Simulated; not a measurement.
# Sb4Nd3Pt7, PBEsol: a self-consistent calculation at fixed positions

Program: an electronic-structure code (development build), plane waves with its own PAW datasets. The cell is strained, with displaced atoms. It was generated, and needn't be a real material.

## Input

Lengths are in Å, energies in eV and positions fractional. Keys for the starting density, mixing and convergence are left out.

```yaml
crystal:
  lattice:
    - [0.004754, 4.256685, 0.047226]
    - [8.153817, -2.11924, -0.007634]
    - [-1.792476, 2.037729, -7.923438]
  atoms:
    - { symbol: Sb, position: [0.403414, 0.134851, 0.401322] }
    - { symbol: Sb, position: [0.611841, 0.881372, 0.605926] }
    - { symbol: Nd, position: [0.15441, 0.659007, 0.316321] }
    - { symbol: Nd, position: [0.795449, 0.325665, 0.695724] }
    - { symbol: Nd, position: [0.49159, 0.001036, 0.017609] }
    - { symbol: Pt, position: [0.204023, 0.058204, 0.712491] }
    - { symbol: Pt, position: [0.832772, 0.940118, 0.255272] }
    - { symbol: Pt, position: [0.429121, 0.605434, 0.842033] }
    - { symbol: Pt, position: [0.635242, 0.424133, 0.165013] }
    - { symbol: Pt, position: [0.026936, 0.709556, 0.67758] }
    - { symbol: Pt, position: [0.979098, 0.303133, 0.334119] }
    - { symbol: Pt, position: [0.49621, 0.510158, 0.512181] }
    - { symbol: Sb, position: [0.181877, 0.311166, 0.984093] }
    - { symbol: Sb, position: [0.819631, 0.687933, 0.023022] }
kpoints:
  mp_grid: { grid: [5, 3, 3], shift: [0.0, 0.0, 0.0] }
magnetization:
  spin_polarized: false
scf:
  occupations: { method: fermi_dirac }
  lower_state_search: "off"
hamiltonian:
  pseudopotentials: { kind: paw }
  xc: pbesol
basis:
  ecutwfc: 420
```

## Result

- Free energy: -134032.3898 eV per cell, -9573.7421 eV per atom (its zero depends on the PAW datasets)
- Energy extrapolated to zero smearing: -134031.4770 eV per cell
- Valence electrons: 228
- k-points at the start of the run: 23
- Spin: not polarised

Electrons near each atom are the smooth valence density's integral over a sphere (radii in Å: Sb 1.40, Nd 1.40, Pt 1.40). The spheres may overlap, only waves up to 11 Å⁻¹ are summed, and the values aren't ionic charges.

| Atom | Electrons |
|---|---|
| Sb 1 | 13.37 |
| Sb 2 | 13.40 |
| Nd 3 | 11.65 |
| Nd 4 | 11.63 |
| Nd 5 | 11.56 |
| Pt 6 | 17.24 |
| Pt 7 | 17.19 |
| Pt 8 | 17.29 |
| Pt 9 | 17.22 |
| Pt 10 | 17.18 |
| Pt 11 | 17.15 |
| Pt 12 | 17.04 |
| Sb 13 | 13.34 |
| Sb 14 | 13.58 |

Long-wave Fourier components of the smooth valence density, as its integral over the cell times exp(-iG·r), in electrons:

| h k l | d, Å | Re | Im |
|---|---|---|---|
| 0 1 0 | 7.952 | -14.4 | 2.54 |
| 0 0 1 | 7.942 | -10.8 | -0.12 |
| 0 1 -1 | 6.372 | 13.4 | 1.30 |
| 0 1 1 | 5.083 | -25.4 | 4.26 |
| 1 0 0 | 4.056 | -6.81 | 3.79 |
| 1 -1 1 | 4.018 | 14.6 | 2.14 |
| 0 2 0 | 3.976 | 6.04 | -2.80 |
| 0 0 2 | 3.971 | -15.9 | -7.83 |
| 1 -1 0 | 3.948 | 15.7 | -4.92 |
| 0 2 -1 | 3.921 | -25.1 | 6.78 |
| 0 1 -2 | 3.918 | -26.5 | 4.73 |
| 1 0 1 | 3.904 | 20.8 | -3.37 |
| 1 0 -1 | 3.377 | -19.3 | 10.4 |
| 1 1 0 | 3.351 | -5.50 | -4.00 |

This state isn't known to be the ground state.
